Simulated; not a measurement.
# YAu, PBE: a self-consistent calculation at fixed positions

Program: an electronic-structure code (development build), plane waves with its own PAW datasets. The cell is a known structure type with other elements put in, at an estimated volume. It was generated, and needn't be a real material.

## Input

Lengths are in Å, energies in eV and positions fractional. Keys for the starting density, mixing and convergence are left out.

```yaml
crystal:
  lattice:
    - [0.0, 2.810916, 2.810916]
    - [2.810916, 0.0, 2.810916]
    - [2.810916, 2.810916, 0.0]
  atoms:
    - { symbol: "Y", position: [0.0, 0.0, 0.0] }
    - { symbol: Au, position: [0.5, 0.5, 0.5] }
kpoints:
  mp_grid: { grid: [6, 6, 6], shift: [0.0, 0.0, 0.0] }
magnetization:
  spin_polarized: false
scf:
  occupations: { method: fermi_dirac }
  lower_state_search: "off"
hamiltonian:
  pseudopotentials: { kind: paw }
  xc: pbe
basis:
  ecutwfc: 420
```

## Result

- Free energy: -16999.1720 eV per cell, -8499.5860 eV per atom (its zero depends on the PAW datasets)
- Energy extrapolated to zero smearing: -16999.1526 eV per cell
- Valence electrons: 30
- k-points at the start of the run: 16
- Spin: not polarised

Electrons near each atom are the smooth valence density's integral over a sphere (radii in Å: Y 1.40, Au 1.40). The spheres may overlap, only waves up to 11 Å⁻¹ are summed, and the values aren't ionic charges.

| Atom | Electrons |
|---|---|
| Y 1 | 9.02 |
| Au 2 | 18.09 |

Long-wave Fourier components of the smooth valence density, as the integral over the cell of the density times exp(-iG·r), in electrons:

| h k l | d, Å | Re | Im |
|---|---|---|---|
| 0 0 1 | 3.246 | -6.78 | 0.00 |
| 0 1 0 | 3.246 | -6.78 | 0.00 |
| 1 0 0 | 3.246 | -6.78 | 0.00 |
| 1 1 1 | 3.246 | -6.78 | 0.00 |
| 0 1 1 | 2.811 | 15.8 | 0.00 |
| 1 0 1 | 2.811 | 15.8 | 0.00 |
| 1 1 0 | 2.811 | 15.8 | 0.00 |
| 0 1 -1 | 1.988 | 9.76 | 0.00 |
| 1 0 -1 | 1.988 | 9.76 | 0.00 |
| 1 1 2 | 1.988 | 9.76 | 0.00 |
| 1 2 1 | 1.988 | 9.76 | 0.00 |
| 1 -1 0 | 1.988 | 9.76 | 0.00 |
| 2 1 1 | 1.988 | 9.76 | 0.00 |
| 0 1 2 | 1.695 | -3.13 | 0.00 |

This state isn't known to be the ground state.
